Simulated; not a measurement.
# Ca3Zn2Sn2F6Pd, r2SCAN: a self-consistent calculation at fixed positions

Program: an electronic-structure code (development build), plane waves with its own PAW datasets. The cell is a stack of two films. It was generated, and needn't be a real material.

## Input

Lengths are in Å, energies in eV and positions fractional. Keys for the starting density, mixing and convergence are left out.

```yaml
crystal:
  lattice:
    - [5.044389, -0.01816, 0.084476]
    - [0.024606, -6.762357, 0.13684]
    - [0.14555, -0.173997, 8.438056]
  atoms:
    - { symbol: Ca, position: [0.781743, 0.923638, 0.272707] }
    - { symbol: Ca, position: [0.734523, 0.438567, 0.256387] }
    - { symbol: Zn, position: [0.239686, 0.738619, 0.090165] }
    - { symbol: Zn, position: [0.226504, 0.237784, 0.411471] }
    - { symbol: Sn, position: [0.238257, 0.163996, 0.089615] }
    - { symbol: Sn, position: [0.270208, 0.66392, 0.444046] }
    - { symbol: Ca, position: [0.592508, 0.866457, 0.8578] }
    - { symbol: F, position: [0.259195, 0.078638, 0.769759] }
    - { symbol: F, position: [0.738017, 0.951029, 0.627496] }
    - { symbol: F, position: [0.763252, 0.181799, 0.86907] }
    - { symbol: F, position: [0.936973, 0.658666, 0.90165] }
    - { symbol: F, position: [0.932976, 0.392099, 0.666734] }
    - { symbol: F, position: [0.411698, 0.515273, 0.781655] }
    - { symbol: Pd, position: [0.084646, 0.3611, 0.850409] }
kpoints:
  mp_grid: { grid: [4, 3, 2], shift: [0.0, 0.5, 0.5] }
magnetization:
  spin_polarized: false
scf:
  occupations: { method: fermi_dirac, width: 0.0472 }
  lower_state_search: "off"
hamiltonian:
  pseudopotentials: { kind: paw }
  xc: r2scan
basis:
  ecutwfc: 500
```

## Result

- Free energy: -36037.9154 eV per cell, -2574.1368 eV per atom (its zero depends on the PAW datasets)
- Energy extrapolated to zero smearing: -36037.8780 eV per cell
- Valence electrons: 142
- k-points at the start of the run: 12
- Spin: not polarised

Electrons near each atom are the smooth valence density's integral over a sphere (radii in Å: Ca 1.40, Zn 1.40, Sn 1.40, F 0.96, Pd 1.40). The spheres may overlap, only waves up to 11 Å⁻¹ are summed, and the values aren't ionic charges.

| Atom | Electrons |
|---|---|
| Ca 1 | 8.38 |
| Ca 2 | 8.36 |
| Zn 3 | 11.06 |
| Zn 4 | 10.94 |
| Sn 5 | 12.28 |
| Sn 6 | 12.07 |
| Ca 7 | 8.56 |
| F 8 | 6.67 |
| F 9 | 6.68 |
| F 10 | 6.70 |
| F 11 | 6.69 |
| F 12 | 6.80 |
| F 13 | 6.68 |
| Pd 14 | 17.79 |

Long-wave Fourier components of the smooth valence density, as its integral over the cell times exp(-iG·r), in electrons:

| h k l | d, Å | Re | Im |
|---|---|---|---|
| 0 0 1 | 8.429 | 16.9 | 12.9 |
| 0 1 0 | 6.758 | -5.33 | -10.7 |
| 0 1 1 | 5.380 | 12.2 | -8.04 |
| 0 1 -1 | 5.171 | -7.12 | 2.35 |
| 1 0 0 | 5.042 | 14.9 | -22.8 |
| 1 0 1 | 4.393 | -0.52 | 2.90 |
| 1 0 -1 | 4.264 | 12.4 | -9.36 |
| 0 0 2 | 4.215 | -12.8 | 24.3 |
| 1 1 0 | 4.053 | -19.3 | -5.04 |
| 1 -1 0 | 4.029 | -3.19 | 24.2 |
| 1 1 1 | 3.729 | -4.33 | -22.8 |
| 0 1 2 | 3.643 | 9.46 | -2.42 |
| 1 -1 1 | 3.639 | -24.0 | -13.7 |
| 1 -1 -1 | 3.631 | 13.4 | 1.75 |

This state isn't known to be the ground state.
